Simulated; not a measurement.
# In2Te4K2, r2SCAN: a self-consistent calculation at fixed positions

Program: an electronic-structure code (development build), plane waves with its own PAW datasets. The cell is strained, with displaced atoms. It was generated, and needn't be a real material.

## Input

Lengths are in Å, energies in eV and positions fractional. Keys for the starting density, mixing and convergence are left out.

```yaml
crystal:
  lattice:
    - [-4.117345, 4.112877, 3.434719]
    - [4.255799, -4.297718, 3.80745]
    - [4.178022, 4.358395, -3.647825]
  atoms:
    - { symbol: In, position: [0.746974, 0.249241, 0.506964] }
    - { symbol: In, position: [0.230691, 0.74774, 0.488742] }
    - { symbol: Te, position: [0.661717, 0.167439, 0.864194] }
    - { symbol: Te, position: [0.198012, 0.32483, 0.48297] }
    - { symbol: Te, position: [0.326658, 0.864052, 0.175112] }
    - { symbol: Te, position: [0.822733, 0.64472, 0.502273] }
    - { symbol: K, position: [0.247838, 0.276632, 0.005621] }
    - { symbol: K, position: [0.72649, 0.696825, 0.987828] }
kpoints:
  mp_grid: { grid: [4, 3, 3], shift: [0.5, 0.5, 0.0] }
magnetization:
  spin_polarized: false
scf:
  occupations: { method: cold, width: 0.0204 }
  lower_state_search: "off"
hamiltonian:
  pseudopotentials: { kind: paw }
  xc: r2scan
basis:
  ecutwfc: 500
```

## Result

- Free energy: -42293.9937 eV per cell, -5286.7492 eV per atom (its zero depends on the PAW datasets)
- Energy extrapolated to zero smearing: -42293.9937 eV per cell
- Valence electrons: 108
- k-points at the start of the run: 18
- Spin: not polarised

Electrons near each atom are the smooth valence density's integral over a sphere (radii in Å: In 1.40, Te 1.40, K 1.40). The spheres may overlap, only waves up to 11 Å⁻¹ are summed, and the values aren't ionic charges.

| Atom | Electrons |
|---|---|
| In 1 | 11.52 |
| In 2 | 11.55 |
| Te 3 | 14.17 |
| Te 4 | 14.16 |
| Te 5 | 14.26 |
| Te 6 | 14.31 |
| K 7 | 7.84 |
| K 8 | 7.84 |

Long-wave Fourier components of the smooth valence density, as the integral over the cell of the density times exp(-iG·r), in electrons:

| h k l | d, Å | Re | Im |
|---|---|---|---|
| 0 0 1 | 6.019 | -19.3 | -3.13 |
| 1 -1 0 | 5.925 | -18.7 | -7.53 |
| 0 1 -1 | 5.642 | 2.41 | 0.38 |
| 0 1 0 | 5.596 | -2.55 | -3.28 |
| 1 0 -1 | 5.386 | 3.01 | 2.91 |
| 1 0 0 | 5.364 | -2.91 | -1.16 |
| 1 -1 1 | 4.231 | 3.77 | 2.85 |
| 1 -1 -1 | 4.214 | 5.80 | 0.76 |
| 1 1 -1 | 3.616 | 14.6 | -1.78 |
| 1 -2 1 | 3.423 | 23.5 | -3.37 |
| 1 -2 0 | 3.408 | -38.9 | 2.52 |
| 0 1 -2 | 3.408 | -33.1 | -3.11 |
| 0 1 1 | 3.378 | 27.9 | -3.53 |
| 1 0 -2 | 3.345 | 24.6 | 4.86 |

This state isn't known to be the ground state.
